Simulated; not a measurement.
# Ni2Cl4, PBE with spin-orbit coupling: a self-consistent calculation at fixed positions

Program: an electronic-structure code (development build), plane waves with its own PAW datasets. The cell is a known structure type with other elements put in, at an estimated volume. It was generated, and needn't be a real material.

## Input

Lengths are in Å, energies in eV and positions fractional. Keys for the starting density, mixing and convergence are left out.

```yaml
crystal:
  lattice:
    - [3.800591, 0.0, 0.0]
    - [0.0, 3.331752, 0.0]
    - [0.0, 0.0, 10.972836]
  atoms:
    - { symbol: Ni, position: [0.0, 0.5, 0.0], spin: 2, spin_axis: [0.87673, -0.47829, 0.05088] }
    - { symbol: Ni, position: [0.5, 0.0, 0.5], spin: 2, spin_axis: [0.87673, -0.47829, 0.05088] }
    - { symbol: Cl, position: [0.173, 0.0, 0.132] }
    - { symbol: Cl, position: [0.327, 0.5, 0.632] }
    - { symbol: Cl, position: [0.673, 0.5, 0.368] }
    - { symbol: Cl, position: [0.827, 0.0, 0.868] }
kpoints:
  mp_grid: { grid: [5, 5, 2], shift: [0.0, 0.5, 0.0] }
magnetization:
  noncollinear: true
  spin_orbit: true
scf:
  occupations: { method: gaussian, width: 0.0139 }
hamiltonian:
  pseudopotentials: { kind: paw_fr }
  xc: pbe
basis:
  ecutwfc: 420
```

## Result

- Free energy: -16000.7549 eV per cell, -2666.7925 eV per atom (its zero depends on the PAW datasets)
- Energy extrapolated to zero smearing: -16000.7549 eV per cell
- Valence electrons: 64
- k-points at the start of the run: 26
- Spin: spinor wavefunctions
- Total spin moment of the cell: about (0.0, 0.0, 0.0) μB

Electrons near each atom are the smooth valence density's integral over a sphere (radii in Å: Ni 1.38, Cl 1.28). The spheres may overlap, only waves up to 11 Å⁻¹ are summed, and the values aren't ionic charges. The spin moments are the program's own, under a smooth weight round each atom that overlaps its neighbours', so an atom can show some of a neighbour's spin and they needn't add up to the total.

| Atom | Electrons | Spin moment (x, y, z), μB |
|---|---|---|
| Ni 1 | 17.41 | 0.00, -0.02, 0.00 |
| Ni 2 | 17.41 | 0.00, 0.02, 0.00 |
| Cl 3 | 6.18 | 0.00, 0.00, 0.00 |
| Cl 4 | 6.18 | 0.00, 0.00, 0.00 |
| Cl 5 | 6.18 | 0.00, 0.00, 0.00 |
| Cl 6 | 6.18 | 0.00, 0.00, 0.00 |

Long-wave Fourier components of the smooth valence density, as the integral over the cell of the density times exp(-iG·r), in electrons:

| h k l | d, Å | Re | Im |
|---|---|---|---|
| 0 0 2 | 5.486 | 30.5 | 0.00 |
| 1 0 1 | 3.591 | 34.4 | 0.00 |
| 1 0 -1 | 3.591 | 34.4 | 0.00 |
| 0 1 1 | 3.188 | -17.4 | 0.00 |
| 0 1 -1 | 3.188 | -17.4 | 0.00 |
| 1 0 2 | 3.124 | -12.8 | 0.00 |
| 1 0 -2 | 3.124 | 12.8 | 0.00 |
| 0 0 4 | 2.743 | 13.9 | 0.00 |
| 1 0 3 | 2.635 | 21.1 | 0.00 |
| 1 0 -3 | 2.635 | 21.1 | 0.00 |
| 1 1 0 | 2.505 | -19.9 | 0.00 |
| 1 -1 0 | 2.505 | -19.9 | 0.00 |
| 0 1 3 | 2.463 | -32.2 | 0.00 |
| 0 1 -3 | 2.463 | -32.2 | 0.00 |

This state isn't known to be the ground state.
